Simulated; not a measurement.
# Ni2Cl2, PBE: a self-consistent calculation at fixed positions

Program: an electronic-structure code (development build), plane waves with its own PAW datasets. The cell is a known structure type with other elements put in, at an estimated volume. It was generated, and needn't be a real material.

## Input

Lengths are in Å, energies in eV and positions fractional. Keys for the starting density, mixing and convergence are left out.

```yaml
crystal:
  lattice:
    - [0.0, 3.96332792, 0.0]
    - [3.96332792, 0.0, 0.0]
    - [1.98166396, 1.98166396, -4.82803874]
  atoms:
    - { symbol: Ni, position: [0.116, 0.116, 0.768], spin: 2, spin_axis: [1.0, 0.0, 0.0] }
    - { symbol: Ni, position: [0.884, 0.884, 0.232], spin: 2, spin_axis: [1.0, 0.0, 0.0] }
    - { symbol: Cl, position: [0.347, 0.347, 0.306] }
    - { symbol: Cl, position: [0.653, 0.653, 0.694] }
kpoints:
  mp_grid: { grid: [5, 5, 4], shift: [0.5, 0.5, 0.5] }
magnetization:
  noncollinear: true
  spin_orbit: false
  spin_spiral: { q: [0.5, 0.0, 0.0] }
scf:
  occupations: { method: fermi_dirac }
hamiltonian:
  pseudopotentials: { kind: paw }
  xc: pbe
basis:
  ecutwfc: 420
```

## Result

- Free energy: -13837.2337 eV per cell, -3459.3084 eV per atom (its zero depends on the PAW datasets)
- Energy extrapolated to zero smearing: -13837.1635 eV per cell
- Valence electrons: 50
- k-points at the start of the run: 50
- Spin: spinor wavefunctions

Electrons near each atom are the smooth valence density's integral over a sphere (radii in Å: Ni 1.38, Cl 1.28). The spheres may overlap, only waves up to 11 Å⁻¹ are summed, and the values aren't ionic charges. The spin moments are the program's own, under a smooth weight round each atom that overlaps its neighbours', so an atom can show some of a neighbour's spin and they needn't add up to the total. Each is in the spiral's frame at its atom.

| Atom | Electrons | Spin moment (x, y, z), μB |
|---|---|---|
| Ni 1 | 17.24 | 0.90, -0.34, 0.00 |
| Ni 2 | 17.24 | 0.90, 0.34, 0.00 |
| Cl 3 | 6.20 | 0.01, -0.02, 0.00 |
| Cl 4 | 6.20 | 0.01, 0.02, 0.00 |

Long-wave Fourier components of the smooth valence density, as its integral over the cell times exp(-iG·r), in electrons:

| h k l | d, Å | Re | Im |
|---|---|---|---|
| 0 0 1 | 4.828 | -0.06 | 0.00 |
| 0 1 0 | 3.667 | 16.9 | 0.00 |
| 1 0 0 | 3.667 | 16.9 | 0.00 |
| 0 1 1 | 3.667 | 16.9 | 0.00 |
| 1 0 1 | 3.667 | 16.9 | 0.00 |
| 1 1 1 | 2.803 | 32.6 | 0.00 |
| 1 -1 0 | 2.803 | 32.6 | 0.00 |
| 0 1 -1 | 2.498 | -9.22 | 0.00 |
| 1 0 -1 | 2.498 | -9.22 | 0.00 |
| 0 1 2 | 2.498 | -9.22 | 0.00 |
| 1 0 2 | 2.498 | -9.22 | 0.00 |
| 1 1 0 | 2.424 | 1.11 | 0.00 |
| 1 1 2 | 2.424 | 1.11 | 0.00 |
| 1 -1 1 | 2.424 | 1.11 | 0.00 |

This state isn't known to be the ground state.
